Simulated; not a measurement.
# Al4Pt4Ce4, PBE: a self-consistent calculation at fixed positions

Program: an electronic-structure code (development build), plane waves with its own PAW datasets. The cell is a crystal's, with a point defect. It was generated, and needn't be a real material.

## Input

Lengths are in Å, energies in eV and positions fractional. Keys for the starting density, mixing and convergence are left out.

```yaml
crystal:
  lattice:
    - [7.275201, -0.059394, 0.168898]
    - [-0.036857, 4.664583, -0.00974]
    - [0.182377, -0.016949, 7.976952]
  atoms:
    - { symbol: Al, position: [0.151998, 0.248185, 0.06197] }
    - { symbol: Al, position: [0.359845, 0.739805, 0.555646] }
    - { symbol: Al, position: [0.642276, 0.250674, 0.445207] }
    - { symbol: Al, position: [0.834968, 0.744072, 0.92386] }
    - { symbol: Pt, position: [0.261008, 0.260695, 0.388336] }
    - { symbol: Pt, position: [0.20254, 0.708992, 0.871319] }
    - { symbol: Ce, position: [0.793325, 0.258588, 0.117185] }
    - { symbol: Pt, position: [0.701804, 0.740997, 0.616923] }
    - { symbol: Pt, position: [0.028824, 0.25882, 0.694299] }
    - { symbol: Ce, position: [0.471087, 0.759638, 0.18973] }
    - { symbol: Ce, position: [0.530318, 0.241014, 0.823222] }
    - { symbol: Ce, position: [0.97596, 0.77209, 0.328583] }
kpoints:
  mp_grid: { grid: [3, 4, 3], shift: [0.5, 0.0, 0.0] }
magnetization:
  spin_polarized: false
scf:
  occupations: { method: fermi_dirac }
  lower_state_search: "off"
hamiltonian:
  pseudopotentials: { kind: paw }
  xc: pbe
basis:
  ecutwfc: 420
```

## Result

- Free energy: -78549.6943 eV per cell, -6545.8079 eV per atom (its zero depends on the PAW datasets)
- Energy extrapolated to zero smearing: -78549.2878 eV per cell
- Valence electrons: 132
- k-points at the start of the run: 19
- Spin: not polarised

Electrons near each atom are the smooth valence density's integral over a sphere (radii in Å: Al 1.40, Pt 1.40, Ce 1.40). The spheres may overlap, only waves up to 11 Å⁻¹ are summed, and the values aren't ionic charges.

| Atom | Electrons |
|---|---|
| Al 1 | 2.12 |
| Al 2 | 2.05 |
| Al 3 | 2.08 |
| Al 4 | 2.13 |
| Pt 5 | 16.90 |
| Pt 6 | 16.85 |
| Ce 7 | 9.77 |
| Pt 8 | 16.98 |
| Pt 9 | 16.63 |
| Ce 10 | 9.35 |
| Ce 11 | 9.34 |
| Ce 12 | 9.35 |

Long-wave Fourier components of the smooth valence density, as the integral over the cell of the density times exp(-iG·r), in electrons:

| h k l | d, Å | Re | Im |
|---|---|---|---|
| 0 0 1 | 7.971 | -8.32 | 12.0 |
| 1 0 0 | 7.269 | 7.57 | -7.97 |
| 1 0 1 | 5.498 | -6.01 | 3.72 |
| 1 0 -1 | 5.252 | -0.16 | -8.86 |
| 0 1 0 | 4.664 | -4.87 | -0.65 |
| 0 1 -1 | 4.032 | 1.49 | 8.99 |
| 0 1 1 | 4.019 | -3.90 | 1.38 |
| 0 0 2 | 3.985 | -16.0 | 4.37 |
| 1 -1 0 | 3.954 | 6.96 | 11.3 |
| 1 1 0 | 3.897 | -9.62 | -4.53 |
| 2 0 0 | 3.634 | -11.1 | -12.3 |
| 1 -1 1 | 3.583 | -38.5 | -8.72 |
| 1 0 2 | 3.564 | 30.3 | 2.64 |
| 1 1 1 | 3.531 | 32.4 | 8.18 |

This state isn't known to be the ground state. Spin polarisation was switched off, and a magnetic state may lie much lower.
